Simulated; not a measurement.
# Co2C2O6, r2SCAN: a self-consistent calculation at fixed positions

Program: an electronic-structure code (development build), plane waves with its own PAW datasets. The cell is a known structure type with other elements put in, at an estimated volume. It was generated, and needn't be a real material.

## Input

Lengths are in Å, energies in eV and positions fractional. Keys for the starting density, mixing and convergence are left out.

```yaml
crystal:
  lattice:
    - [2.24518711, 3.88877139, 0.0]
    - [-2.24518711, 3.88877139, 0.0]
    - [0.0, -2.59251426, 4.48673441]
  atoms:
    - { symbol: Co, position: [0.0, 0.0, 0.0] }
    - { symbol: Co, position: [0.5, 0.5, 0.5] }
    - { symbol: C, position: [0.25, 0.25, 0.75] }
    - { symbol: C, position: [0.75, 0.75, 0.25] }
    - { symbol: O, position: [0.5288, 0.9712, 0.75] }
    - { symbol: O, position: [0.25, 0.5288, 0.75] }
    - { symbol: O, position: [0.9712, 0.25, 0.75] }
    - { symbol: O, position: [0.4712, 0.0288, 0.25] }
    - { symbol: O, position: [0.75, 0.4712, 0.25] }
    - { symbol: O, position: [0.0288, 0.75, 0.25] }
kpoints:
  mp_grid: { grid: [5, 5, 4], shift: [0.5, 0.5, 0.0] }
magnetization:
  spin_polarized: false
scf:
  occupations: { method: fermi_dirac, width: 0.01 }
  lower_state_search: "off"
hamiltonian:
  pseudopotentials: { kind: paw }
  xc: r2scan
basis:
  ecutwfc: 500
```

## Result

- Free energy: -14172.8279 eV per cell, -1417.2828 eV per atom (its zero depends on the PAW datasets)
- Energy extrapolated to zero smearing: -14172.8260 eV per cell
- Valence electrons: 78
- k-points at the start of the run: 33
- Spin: not polarised

Electrons near each atom are the smooth valence density's integral over a sphere (radii in Å: Co 1.39, C 1.06, O 0.95). The spheres may overlap, only waves up to 11 Å⁻¹ are summed, and the values aren't ionic charges.

| Atom | Electrons |
|---|---|
| Co 1 | 17.19 |
| Co 2 | 17.19 |
| C 3 | 6.42 |
| C 4 | 6.42 |
| O 5 | 6.09 |
| O 6 | 6.09 |
| O 7 | 6.09 |
| O 8 | 6.09 |
| O 9 | 6.09 |
| O 10 | 6.09 |

Long-wave Fourier components of the smooth valence density, as its integral over the cell times exp(-iG·r), in electrons:

| h k l | d, Å | Re | Im |
|---|---|---|---|
| 0 1 -1 | 3.367 | 15.8 | 0.00 |
| 1 0 -1 | 3.367 | 15.8 | 0.00 |
| 1 1 0 | 3.367 | 15.8 | 0.00 |
| 0 1 1 | 2.545 | 31.2 | 0.00 |
| 1 0 1 | 2.545 | 31.2 | 0.00 |
| 1 1 -2 | 2.545 | 31.2 | 0.00 |
| 1 -1 0 | 2.245 | 14.7 | 0.00 |
| 1 2 -1 | 2.245 | 14.7 | 0.00 |
| 2 1 -1 | 2.245 | 14.7 | 0.00 |
| 0 0 2 | 2.243 | -2.68 | 0.00 |
| 1 -1 1 | 2.008 | -14.2 | 0.00 |
| 1 -1 -1 | 2.008 | 14.2 | 0.00 |
| 1 2 0 | 2.008 | -14.2 | 0.00 |
| 1 2 -2 | 2.008 | 14.2 | 0.00 |

This state isn't known to be the ground state.
